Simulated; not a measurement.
# SrP2O6, r2SCAN: a self-consistent calculation at fixed positions

Program: an electronic-structure code (development build), plane waves with its own PAW datasets. The cell is a known structure type with other elements put in, then strained and with its atoms displaced. It was generated, and needn't be a real material.

## Input

Lengths are in Å, energies in eV and positions fractional. Keys for the starting density, mixing and convergence are left out.

```yaml
crystal:
  lattice:
    - [2.44297, 4.21387, 0.044621]
    - [-2.43884, 4.211486, 0.088246]
    - [-0.044398, 0.078071, 5.166612]
  atoms:
    - { symbol: Sr, position: [0.99956, 0.010951, 0.995759] }
    - { symbol: P, position: [0.322789, 0.358016, 0.492364] }
    - { symbol: P, position: [0.673768, 0.655688, 0.51073] }
    - { symbol: O, position: [0.364509, 0.619896, 0.278631] }
    - { symbol: O, position: [0.994024, 0.373983, 0.309458] }
    - { symbol: O, position: [0.617051, 0.007107, 0.30992] }
    - { symbol: O, position: [0.029577, 0.593467, 0.693008] }
    - { symbol: O, position: [0.632882, 0.395983, 0.697594] }
    - { symbol: O, position: [0.391035, 0.981665, 0.705787] }
kpoints:
  mp_grid: { grid: [4, 4, 4], shift: [0.5, 0.5, 0.5] }
magnetization:
  spin_polarized: false
scf:
  occupations: { method: methfessel_paxton, width: 0.019 }
  lower_state_search: "off"
hamiltonian:
  pseudopotentials: { kind: paw }
  xc: r2scan
basis:
  ecutwfc: 500
```

## Result

- Free energy: -8489.1004 eV per cell, -943.2334 eV per atom (its zero depends on the PAW datasets)
- Energy extrapolated to zero smearing: -8489.1004 eV per cell
- Valence electrons: 56
- k-points at the start of the run: 32
- Spin: not polarised

Electrons near each atom are the smooth valence density's integral over a sphere (radii in Å: Sr 1.40, P 1.39, O 0.95). The spheres may overlap, only waves up to 11 Å⁻¹ are summed, and the values aren't ionic charges.

| Atom | Electrons |
|---|---|
| Sr 1 | 8.15 |
| P 2 | 6.62 |
| P 3 | 6.66 |
| O 4 | 5.76 |
| O 5 | 5.78 |
| O 6 | 5.73 |
| O 7 | 5.85 |
| O 8 | 5.86 |
| O 9 | 5.73 |

Long-wave Fourier components of the smooth valence density, as its integral over the cell times exp(-iG·r), in electrons:

| h k l | d, Å | Re | Im |
|---|---|---|---|
| 0 0 1 | 5.164 | -9.26 | 0.23 |
| 1 0 0 | 4.226 | -0.39 | -0.66 |
| 0 1 0 | 4.221 | -2.12 | -0.36 |
| 1 1 0 | 4.211 | -0.14 | -1.09 |
| 0 1 1 | 3.318 | 8.10 | -0.34 |
| 1 1 1 | 3.314 | 10.4 | -0.72 |
| 1 0 1 | 3.271 | 7.00 | -0.71 |
| 1 0 -1 | 3.270 | 7.32 | -0.41 |
| 0 1 -1 | 3.220 | 8.92 | 0.64 |
| 1 1 -1 | 3.215 | 7.13 | 0.00 |
| 0 0 2 | 2.582 | -13.4 | -0.17 |
| 1 -1 0 | 2.441 | -7.29 | 1.88 |
| 2 1 0 | 2.435 | -3.25 | 0.15 |
| 1 2 0 | 2.432 | -5.75 | -0.15 |

This state isn't known to be the ground state.
